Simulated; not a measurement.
# Zn2Ca2Bi2, a composed functional: a self-consistent calculation at fixed positions

Program: an electronic-structure code (development build), plane waves with its own PAW datasets. The cell is a known structure type with other elements put in, at an estimated volume. It was generated, and needn't be a real material.

## Input

Lengths are in Å, energies in eV and positions fractional. Keys for the starting density, mixing and convergence are left out.

```yaml
crystal:
  lattice:
    - [4.765149, 0.0, 0.0]
    - [-2.382575, 4.126742, 0.0]
    - [0.0, 0.0, 7.151122]
  atoms:
    - { symbol: Zn, position: [0.3333, 0.6667, 0.25] }
    - { symbol: Zn, position: [0.6666, 0.3333, 0.75] }
    - { symbol: Ca, position: [0.0, 0.0, 0.0] }
    - { symbol: Ca, position: [0.0, 0.0, 0.5] }
    - { symbol: Bi, position: [0.3333, 0.6667, 0.75] }
    - { symbol: Bi, position: [0.6666, 0.3333, 0.25] }
kpoints:
  mp_grid: { grid: [3, 3, 2], shift: [0, 0, 0] }
magnetization:
  spin_polarized: false
scf:
  occupations: { method: fermi_dirac }
hamiltonian:
  pseudopotentials: { kind: paw }
  xc: { preset: r2scan0, exx: 0.331 }
basis:
  ecutwfc: 500
```

## Result

The hybrid ran on the mesh above. Its free energy and density were then corrected to a 4×4×3 mesh, by adding the change that an r2SCAN run showed between the two meshes.

- Free energy: -35108.5205 eV per cell, -5851.4201 eV per atom (its zero depends on the PAW datasets)
- Valence electrons: 74
- k-points at the start of the run: 8
- Spin: not polarised

Electrons near each atom are the smooth valence density's integral over a sphere (radii in Å: Zn 1.40, Ca 1.40, Bi 1.40). The spheres may overlap, only waves up to 11 Å⁻¹ are summed, and the values aren't ionic charges.

| Atom | Electrons |
|---|---|
| Zn 1 | 11.25 |
| Zn 2 | 11.25 |
| Ca 3 | 8.43 |
| Ca 4 | 8.43 |
| Bi 5 | 13.07 |
| Bi 6 | 13.07 |

Long-wave Fourier components of the smooth valence density, as its integral over the cell times exp(-iG·r), in electrons:

| h k l | d, Å | Re | Im |
|---|---|---|---|
| 0 1 0 | 4.127 | -6.28 | 0.00 |
| 1 -1 0 | 4.127 | -6.37 | -0.01 |
| 1 0 0 | 4.127 | -6.37 | -0.01 |
| 0 0 2 | 3.576 | -24.6 | 0.00 |
| 0 1 1 | 3.574 | -0.26 | 0.00 |
| 0 1 -1 | 3.574 | 0.26 | 0.00 |
| 1 0 1 | 3.574 | 0.34 | 0.00 |
| 1 0 -1 | 3.574 | -0.34 | 0.00 |
| 1 -1 1 | 3.574 | -0.34 | 0.00 |
| 1 -1 -1 | 3.574 | 0.34 | 0.00 |
| 0 1 2 | 2.702 | 25.0 | 0.00 |
| 0 1 -2 | 2.702 | 25.0 | 0.00 |
| 1 0 2 | 2.702 | 25.0 | 0.00 |
| 1 0 -2 | 2.702 | 25.0 | 0.00 |

This state isn't known to be the ground state.
